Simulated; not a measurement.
# As2EuMn2, a composed functional: a self-consistent calculation at fixed positions

Program: an electronic-structure code (development build), plane waves with its own PAW datasets. The cell is disordered. It was generated, and needn't be a real material.

## Input

Lengths are in Å, energies in eV and positions fractional. Keys for the starting density, mixing and convergence are left out.

```yaml
crystal:
  lattice:
    - [4.923004, 1.300256, -0.681512]
    - [-0.865579, 4.861165, 0.690585]
    - [-0.780481, 0.831199, 5.395463]
  atoms:
    - { symbol: As, position: [0.359453, 0.670579, 0.318264] }
    - { symbol: As, position: [0.353248, 0.233709, 0.778899] }
    - { symbol: Eu, position: [0.892176, 0.482816, 0.964834] }
    - { symbol: Mn, position: [0.862533, 0.805523, 0.349961] }
    - { symbol: Mn, position: [0.75336, 0.22196, 0.527079] }
kpoints:
  mp_grid: { grid: [4, 4, 4], shift: [0.5, 0.5, 0.5] }
magnetization:
  spin_polarized: false
scf:
  occupations: { method: fermi_dirac }
  lower_state_search: "off"
hamiltonian:
  pseudopotentials: { kind: paw }
  xc:
    exchange: { pbe: { weight: 1.0, kappa: 0.969, mu: 0.2443 } }
    correlation: lda
basis:
  ecutwfc: 420
```

## Result

- Free energy: -26549.7665 eV per cell, -5309.9533 eV per atom (its zero depends on the PAW datasets)
- Energy extrapolated to zero smearing: -26549.4413 eV per cell
- Valence electrons: 77
- k-points at the start of the run: 32
- Spin: not polarised

Electrons near each atom are the smooth valence density's integral over a sphere (radii in Å: As 1.40, Eu 1.40, Mn 1.40). The spheres may overlap, only waves up to 11 Å⁻¹ are summed, and the values aren't ionic charges.

| Atom | Electrons |
|---|---|
| As 1 | 13.93 |
| As 2 | 13.83 |
| Eu 3 | 14.73 |
| Mn 4 | 14.16 |
| Mn 5 | 14.13 |

Long-wave Fourier components of the smooth valence density, as its integral over the cell times exp(-iG·r), in electrons:

| h k l | d, Å | Re | Im |
|---|---|---|---|
| 0 0 1 | 5.069 | -10.5 | -4.44 |
| 1 0 0 | 4.952 | 3.22 | 11.1 |
| 0 1 0 | 4.697 | -11.0 | -3.44 |
| 0 1 1 | 4.207 | 19.2 | -1.98 |
| 1 0 -1 | 4.115 | 1.31 | -3.48 |
| 1 1 0 | 3.679 | -0.78 | 7.68 |
| 1 -1 -1 | 3.355 | -15.0 | -10.1 |
| 1 -1 0 | 3.189 | -5.40 | -4.64 |
| 1 0 1 | 3.156 | 9.21 | -11.5 |
| 1 1 1 | 3.076 | -18.0 | -25.2 |
| 0 1 -1 | 2.988 | -38.8 | -2.99 |
| 1 1 -1 | 2.888 | -20.5 | 1.35 |
| 0 1 2 | 2.622 | -19.0 | -13.2 |
| 1 0 -2 | 2.539 | 10.9 | 20.1 |

This state isn't known to be the ground state.
